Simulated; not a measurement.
# GeLiGa, PBE: a self-consistent calculation at fixed positions

Program: an electronic-structure code (development build), plane waves with its own PAW datasets. The cell is a known structure type with other elements put in, at an estimated volume. It was generated, and needn't be a real material.

## Input

Lengths are in Å, energies in eV and positions fractional. Keys for the starting density, mixing and convergence are left out.

```yaml
crystal:
  lattice:
    - [0.0, 3.090993, 3.090993]
    - [3.090993, 0.0, 3.090993]
    - [3.090993, 3.090993, 0.0]
  atoms:
    - { symbol: Ge, position: [0.5, 0.5, 0.5] }
    - { symbol: Li, position: [0.0, 0.0, 0.0] }
    - { symbol: Ga, position: [0.25, 0.25, 0.25] }
kpoints:
  mp_grid: { grid: [5, 5, 5], shift: [0.0, 0.0, 0.0] }
magnetization:
  spin_polarized: false
scf:
  occupations: { method: fermi_dirac, width: 0.1252 }
  lower_state_search: "off"
hamiltonian:
  pseudopotentials: { kind: paw }
  xc: pbe
basis:
  ecutwfc: 420
```

## Result

- Free energy: -8283.2856 eV per cell, -2761.0952 eV per atom (its zero depends on the PAW datasets)
- Energy extrapolated to zero smearing: -8283.2684 eV per cell
- Valence electrons: 30
- k-points at the start of the run: 10
- Spin: not polarised

Electrons near each atom are the smooth valence density's integral over a sphere (radii in Å: Ge 1.40, Li 1.40, Ga 1.40). The spheres may overlap, only waves up to 11 Å⁻¹ are summed, and the values aren't ionic charges.

| Atom | Electrons |
|---|---|
| Ge 1 | 12.83 |
| Li 2 | 2.62 |
| Ga 3 | 12.01 |

Long-wave Fourier components of the smooth valence density, as the integral over the cell of the density times exp(-iG·r), in electrons:

| h k l | d, Å | Re | Im |
|---|---|---|---|
| 0 1 0 | 3.569 | -8.61 | -9.90 |
| 1 0 0 | 3.569 | -8.61 | -9.90 |
| 0 0 1 | 3.569 | -8.61 | -9.90 |
| 1 1 1 | 3.569 | -8.61 | 9.90 |
| 0 1 1 | 3.091 | 2.44 | 0.00 |
| 1 0 1 | 3.091 | 2.44 | 0.00 |
| 1 1 0 | 3.091 | 2.44 | 0.00 |
| 0 1 -1 | 2.186 | 16.7 | 0.00 |
| 1 0 -1 | 2.186 | 16.7 | 0.00 |
| 1 1 2 | 2.186 | 16.7 | 0.00 |
| 1 2 1 | 2.186 | 16.7 | 0.00 |
| 1 -1 0 | 2.186 | 16.7 | 0.00 |
| 2 1 1 | 2.186 | 16.7 | 0.00 |
| 0 2 1 | 1.864 | -5.39 | 6.48 |

This state isn't known to be the ground state.
